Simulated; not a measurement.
# ZrCaGe2O7, r2SCAN: a self-consistent calculation at fixed positions

Program: an electronic-structure code (development build), plane waves with its own PAW datasets. The cell is disordered. It was generated, and needn't be a real material.

## Input

Lengths are in Å, energies in eV and positions fractional. Keys for the starting density, mixing and convergence are left out.

```yaml
crystal:
  lattice:
    - [5.451679, 0.902999, 0.879982]
    - [-0.617646, 5.404028, 1.095383]
    - [1.109313, -0.564268, 5.073336]
  atoms:
    - { symbol: Zr, position: [0.903352, 0.191348, 0.422603] }
    - { symbol: Ca, position: [0.579006, 0.792051, 0.24482] }
    - { symbol: Ge, position: [0.34499, 0.750542, 0.829799] }
    - { symbol: Ge, position: [0.063431, 0.680271, 0.326503] }
    - { symbol: O, position: [0.697626, 0.521622, 0.775817] }
    - { symbol: O, position: [0.204898, 0.44229, 0.608675] }
    - { symbol: O, position: [0.411333, 0.157817, 0.573159] }
    - { symbol: O, position: [0.555054, 0.28113, 0.160107] }
    - { symbol: O, position: [0.886552, 0.293444, 0.909766] }
    - { symbol: O, position: [0.998772, 0.98321, 0.963269] }
    - { symbol: O, position: [0.909442, 0.768435, 0.759037] }
kpoints:
  mp_grid: { grid: [4, 3, 4], shift: [0.0, 0.0, 0.5] }
magnetization:
  spin_polarized: false
scf:
  occupations: { method: fermi_dirac, width: 0.0304 }
  lower_state_search: "off"
hamiltonian:
  pseudopotentials: { kind: paw }
  xc: r2scan
basis:
  ecutwfc: 500
```

## Result

- Free energy: -18583.5033 eV per cell, -1689.4094 eV per atom (its zero depends on the PAW datasets)
- Energy extrapolated to zero smearing: -18583.5008 eV per cell
- Valence electrons: 92
- k-points at the start of the run: 24
- Spin: not polarised

Electrons near each atom are the smooth valence density's integral over a sphere (radii in Å: Zr 1.40, Ca 1.40, Ge 1.40, O 0.95). The spheres may overlap, only waves up to 11 Å⁻¹ are summed, and the values aren't ionic charges.

| Atom | Electrons |
|---|---|
| Zr 1 | 9.48 |
| Ca 2 | 8.44 |
| Ge 3 | 12.69 |
| Ge 4 | 13.00 |
| O 5 | 5.45 |
| O 6 | 5.40 |
| O 7 | 5.37 |
| O 8 | 5.35 |
| O 9 | 5.32 |
| O 10 | 5.51 |
| O 11 | 5.44 |

Long-wave Fourier components of the smooth valence density, as its integral over the cell times exp(-iG·r), in electrons:

| h k l | d, Å | Re | Im |
|---|---|---|---|
| 0 1 0 | 5.527 | -3.78 | 12.0 |
| 1 0 0 | 5.248 | 8.85 | -0.44 |
| 0 0 1 | 4.905 | -2.38 | 4.03 |
| 1 0 1 | 4.405 | 0.87 | 1.93 |
| 1 1 0 | 3.929 | 10.8 | 1.99 |
| 0 1 1 | 3.740 | 1.75 | 2.60 |
| 1 -1 0 | 3.693 | -11.3 | 0.99 |
| 0 1 -1 | 3.601 | 4.97 | 9.31 |
| 1 1 1 | 3.599 | 24.0 | -5.91 |
| 1 -1 1 | 3.308 | 1.55 | 3.10 |
| 1 0 -1 | 3.098 | -9.02 | 6.80 |
| 0 2 0 | 2.763 | -25.0 | -4.34 |
| 2 0 1 | 2.730 | -20.3 | -13.7 |
| 1 1 -1 | 2.717 | 1.69 | -13.4 |

This state isn't known to be the ground state.
